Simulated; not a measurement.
# TeCe2NO, r2SCAN: a self-consistent calculation at fixed positions

Program: an electronic-structure code (development build), plane waves with its own PAW datasets. The cell is a crystal's, with a point defect. It was generated, and needn't be a real material.

## Input

Lengths are in Å, energies in eV and positions fractional. Keys for the starting density, mixing and convergence are left out.

```yaml
crystal:
  lattice:
    - [-0.011012, 3.981155, -0.003867]
    - [4.038561, -0.011012, 0.043949]
    - [1.944073, 1.991205, -6.429469]
  atoms:
    - { symbol: Te, position: [0.991376, 0.006722, 0.009035] }
    - { symbol: Ce, position: [0.373146, 0.324664, 0.319817] }
    - { symbol: Ce, position: [0.66018, 0.632455, 0.678247] }
    - { symbol: "N", position: [0.235989, 0.734852, 0.494558] }
    - { symbol: O, position: [0.771408, 0.246382, 0.508521] }
kpoints:
  mp_grid: { grid: [5, 5, 3], shift: [0.0, 0.5, 0.0] }
magnetization:
  spin_polarized: false
scf:
  occupations: { method: methfessel_paxton, width: 0.0365 }
  lower_state_search: "off"
hamiltonian:
  pseudopotentials: { kind: paw }
  xc: r2scan
basis:
  ecutwfc: 500
```

## Result

- Free energy: -21136.9431 eV per cell, -4227.3886 eV per atom (its zero depends on the PAW datasets)
- Energy extrapolated to zero smearing: -21136.9434 eV per cell
- Valence electrons: 51
- k-points at the start of the run: 38
- Spin: not polarised

Electrons near each atom are the smooth valence density's integral over a sphere (radii in Å: Te 1.40, Ce 1.40, N 1.02, O 0.95). The spheres may overlap, only waves up to 11 Å⁻¹ are summed, and the values aren't ionic charges.

| Atom | Electrons |
|---|---|
| Te 1 | 14.21 |
| Ce 2 | 9.41 |
| Ce 3 | 9.45 |
| N 4 | 4.93 |
| O 5 | 5.77 |

Long-wave Fourier components of the smooth valence density, as its integral over the cell times exp(-iG·r), in electrons:

| h k l | d, Å | Re | Im |
|---|---|---|---|
| 0 0 1 | 6.448 | -4.50 | -0.71 |
| 0 1 0 | 3.877 | 3.92 | -2.45 |
| 0 1 1 | 3.830 | 5.76 | -1.06 |
| 1 0 1 | 3.806 | 4.35 | -0.35 |
| 1 0 0 | 3.802 | 4.57 | 2.36 |
| 0 0 2 | 3.224 | 12.0 | -1.48 |
| 0 1 -1 | 2.975 | 18.1 | 2.25 |
| 1 0 2 | 2.924 | 19.5 | -0.45 |
| 1 0 -1 | 2.918 | 17.0 | -0.91 |
| 0 1 2 | 2.912 | 16.7 | -1.19 |
| 1 -1 0 | 2.843 | 9.19 | -0.39 |
| 1 1 1 | 2.827 | 9.36 | -0.11 |
| 1 -1 1 | 2.617 | 12.0 | 0.34 |
| 1 1 0 | 2.603 | 13.2 | 0.14 |

This state isn't known to be the ground state.
